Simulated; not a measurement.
# Na4Ag2Sb2, PBEsol: a self-consistent calculation at fixed positions

Program: an electronic-structure code (development build), plane waves with its own PAW datasets. The cell is a known structure type with other elements put in, at an estimated volume, with no exact symmetry. It was generated, and needn't be a real material.

## Input

Lengths are in Å, energies in eV and positions fractional. Keys for the starting density, mixing and convergence are left out.

```yaml
crystal:
  lattice:
    - [4.73385417, 4.02327454, -0.02310595]
    - [4.68898977, -3.97052468, -0.02276607]
    - [0.02849894, 0.00024865, -5.81424128]
  atoms:
    - { symbol: Na, position: [0.682563, 0.967829, 0.778445] }
    - { symbol: Na, position: [0.291418, 0.069158, 0.288375] }
    - { symbol: Na, position: [0.94858, 0.689364, 0.2549] }
    - { symbol: Na, position: [0.0296, 0.329777, 0.736561] }
    - { symbol: Ag, position: [0.474931, 0.426278, 0.986007] }
    - { symbol: Ag, position: [0.459681, 0.473087, 0.461831] }
    - { symbol: Sb, position: [0.241828, 0.762149, 0.773379] }
    - { symbol: Sb, position: [0.820917, 0.198397, 0.218922] }
kpoints:
  mp_grid: { grid: [3, 3, 3], shift: [0.0, 0.0, 0.5] }
magnetization:
  spin_polarized: false
scf:
  occupations: { method: fermi_dirac }
  lower_state_search: "off"
hamiltonian:
  pseudopotentials: { kind: paw }
  xc: pbesol
basis:
  ecutwfc: 420
```

## Result

- Free energy: -33766.2729 eV per cell, -4220.7841 eV per atom (its zero depends on the PAW datasets)
- Energy extrapolated to zero smearing: -33766.2692 eV per cell
- Valence electrons: 104
- k-points at the start of the run: 14
- Spin: not polarised

Electrons near each atom are the smooth valence density's integral over a sphere (radii in Å: Na 1.40, Ag 1.40, Sb 1.40). The spheres may overlap, only waves up to 11 Å⁻¹ are summed, and the values aren't ionic charges.

| Atom | Electrons |
|---|---|
| Na 1 | 8.24 |
| Na 2 | 8.26 |
| Na 3 | 8.23 |
| Na 4 | 8.24 |
| Ag 5 | 18.10 |
| Ag 6 | 18.01 |
| Sb 7 | 13.15 |
| Sb 8 | 13.15 |

Long-wave Fourier components of the smooth valence density, as the integral over the cell of the density times exp(-iG·r), in electrons:

| h k l | d, Å | Re | Im |
|---|---|---|---|
| 1 0 0 | 6.129 | -16.8 | -7.57 |
| 0 1 0 | 6.062 | -18.5 | -11.2 |
| 0 0 1 | 5.814 | 3.40 | -2.36 |
| 1 1 0 | 4.711 | 31.9 | 14.4 |
| 1 0 1 | 4.232 | 9.96 | 1.69 |
| 0 1 1 | 4.209 | -10.8 | -3.84 |
| 1 0 -1 | 4.205 | -11.0 | 7.58 |
| 0 1 -1 | 4.183 | 14.5 | -2.91 |
| 1 -1 0 | 3.997 | 7.27 | 2.63 |
| 1 1 1 | 3.678 | 2.87 | 3.44 |
| 1 1 -1 | 3.643 | 3.62 | 6.40 |
| 1 -1 1 | 3.294 | -21.5 | -10.6 |
| 1 -1 -1 | 3.294 | 14.8 | 7.60 |
| 2 0 0 | 3.065 | 10.2 | 16.2 |

This state isn't known to be the ground state.
